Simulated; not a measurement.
# W2Te2Co2, PBE: a self-consistent calculation at fixed positions

Program: an electronic-structure code (development build), plane waves with its own PAW datasets. The cell is a known structure type with other elements put in, at an estimated volume. It was generated, and needn't be a real material.

## Input

Lengths are in Å, energies in eV and positions fractional. Keys for the starting density, mixing and convergence are left out.

```yaml
crystal:
  lattice:
    - [5.246568, 0.0, 0.0]
    - [0.0, 5.055246, 0.0]
    - [0.0, 0.0, 8.848881]
  atoms:
    - { symbol: W, position: [0.0, 0.0, 0.5498] }
    - { symbol: W, position: [0.5, 0.5, 0.4502] }
    - { symbol: Te, position: [0.0, 0.0, 0.0127] }
    - { symbol: Te, position: [0.5, 0.5, 0.9873] }
    - { symbol: Co, position: [0.0, 0.5, 0.2725] }
    - { symbol: Co, position: [0.5, 0.0, 0.7275] }
kpoints:
  mp_grid: { grid: [4, 4, 2], shift: [0.0, 0.0, 0.5] }
magnetization:
  spin_polarized: false
scf:
  occupations: { method: gaussian, width: 0.0442 }
  lower_state_search: "off"
hamiltonian:
  pseudopotentials: { kind: paw }
  xc: pbe
basis:
  ecutwfc: 420
```

## Result

- Free energy: -44962.8230 eV per cell, -7493.8038 eV per atom (its zero depends on the PAW datasets)
- Energy extrapolated to zero smearing: -44962.8124 eV per cell
- Valence electrons: 94
- k-points at the start of the run: 9
- Spin: not polarised

Electrons near each atom are the smooth valence density's integral over a sphere (radii in Å: W 1.40, Te 1.40, Co 1.39). The spheres may overlap, only waves up to 11 Å⁻¹ are summed, and the values aren't ionic charges.

| Atom | Electrons |
|---|---|
| W 1 | 11.63 |
| W 2 | 11.63 |
| Te 3 | 13.76 |
| Te 4 | 13.76 |
| Co 5 | 15.83 |
| Co 6 | 15.83 |

Long-wave Fourier components of the smooth valence density, as its integral over the cell times exp(-iG·r), in electrons:

| h k l | d, Å | Re | Im |
|---|---|---|---|
| 0 0 1 | 8.849 | 0.61 | 0.00 |
| 1 0 1 | 4.513 | 0.00 | -24.7 |
| 1 0 -1 | 4.513 | 0.00 | 24.7 |
| 0 0 2 | 4.424 | 12.2 | 0.00 |
| 0 1 1 | 4.389 | 0.00 | 32.9 |
| 0 1 -1 | 4.389 | 0.00 | -32.9 |
| 1 1 0 | 3.640 | 11.6 | 0.00 |
| 1 -1 0 | 3.640 | 11.6 | 0.00 |
| 1 0 2 | 3.382 | 0.00 | -5.08 |
| 1 0 -2 | 3.382 | 0.00 | 5.08 |
| 1 1 1 | 3.367 | 8.87 | 0.00 |
| 1 1 -1 | 3.367 | 8.87 | 0.00 |
| 1 -1 1 | 3.367 | 8.87 | 0.00 |
| 1 -1 -1 | 3.367 | 8.87 | 0.00 |

This state isn't known to be the ground state.
